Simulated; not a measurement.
# PbBr3Cs, PBEsol: a self-consistent calculation at fixed positions

Program: an electronic-structure code (development build), plane waves with its own PAW datasets. The cell is a known structure type with other elements put in, at an estimated volume. It was generated, and needn't be a real material.

## Input

Lengths are in Å, energies in eV and positions fractional. Keys for the starting density, mixing and convergence are left out.

```yaml
crystal:
  lattice:
    - [5.780358, 0.0, 0.0]
    - [0.0, 5.780358, 0.0]
    - [0.0, 0.0, 5.780358]
  atoms:
    - { symbol: Pb, position: [0.5, 0.5, 0.5] }
    - { symbol: Br, position: [0.0, 0.5, 0.5] }
    - { symbol: Br, position: [0.5, 0.0, 0.5] }
    - { symbol: Br, position: [0.5, 0.5, 0.0] }
    - { symbol: Cs, position: [0.0, 0.0, 0.0] }
kpoints:
  mp_grid: { grid: [3, 3, 3], shift: [0.0, 0.0, 0.0] }
magnetization:
  spin_polarized: false
scf:
  occupations: { method: cold, width: 0.0634 }
  lower_state_search: "off"
hamiltonian:
  pseudopotentials: { kind: paw }
  xc: pbesol
basis:
  ecutwfc: 420
```

## Result

- Free energy: -25556.5964 eV per cell, -5111.3193 eV per atom (its zero depends on the PAW datasets)
- Energy extrapolated to zero smearing: -25556.5964 eV per cell
- Valence electrons: 44
- k-points at the start of the run: 4
- Spin: not polarised

Electrons near each atom are the smooth valence density's integral over a sphere (radii in Å: Pb 1.40, Br 1.40, Cs 1.40). The spheres may overlap, only waves up to 11 Å⁻¹ are summed, and the values aren't ionic charges.

| Atom | Electrons |
|---|---|
| Pb 1 | 11.92 |
| Br 2 | 6.07 |
| Br 3 | 6.07 |
| Br 4 | 6.07 |
| Cs 5 | 6.66 |

Long-wave Fourier components of the smooth valence density, as its integral over the cell times exp(-iG·r), in electrons:

| h k l | d, Å | Re | Im |
|---|---|---|---|
| 0 0 1 | 5.780 | -10.6 | 0.00 |
| 0 1 0 | 5.780 | -10.6 | 0.00 |
| 1 0 0 | 5.780 | -10.6 | 0.00 |
| 0 1 1 | 4.087 | 9.88 | 0.00 |
| 0 1 -1 | 4.087 | 9.88 | 0.00 |
| 1 0 1 | 4.087 | 9.88 | 0.00 |
| 1 0 -1 | 4.087 | 9.88 | 0.00 |
| 1 1 0 | 4.087 | 9.88 | 0.00 |
| 1 -1 0 | 4.087 | 9.88 | 0.00 |
| 1 1 1 | 3.337 | 5.70 | 0.00 |
| 1 1 -1 | 3.337 | 5.70 | 0.00 |
| 1 -1 1 | 3.337 | 5.70 | 0.00 |
| 1 -1 -1 | 3.337 | 5.70 | 0.00 |
| 0 0 2 | 2.890 | 17.9 | 0.00 |

This state isn't known to be the ground state.
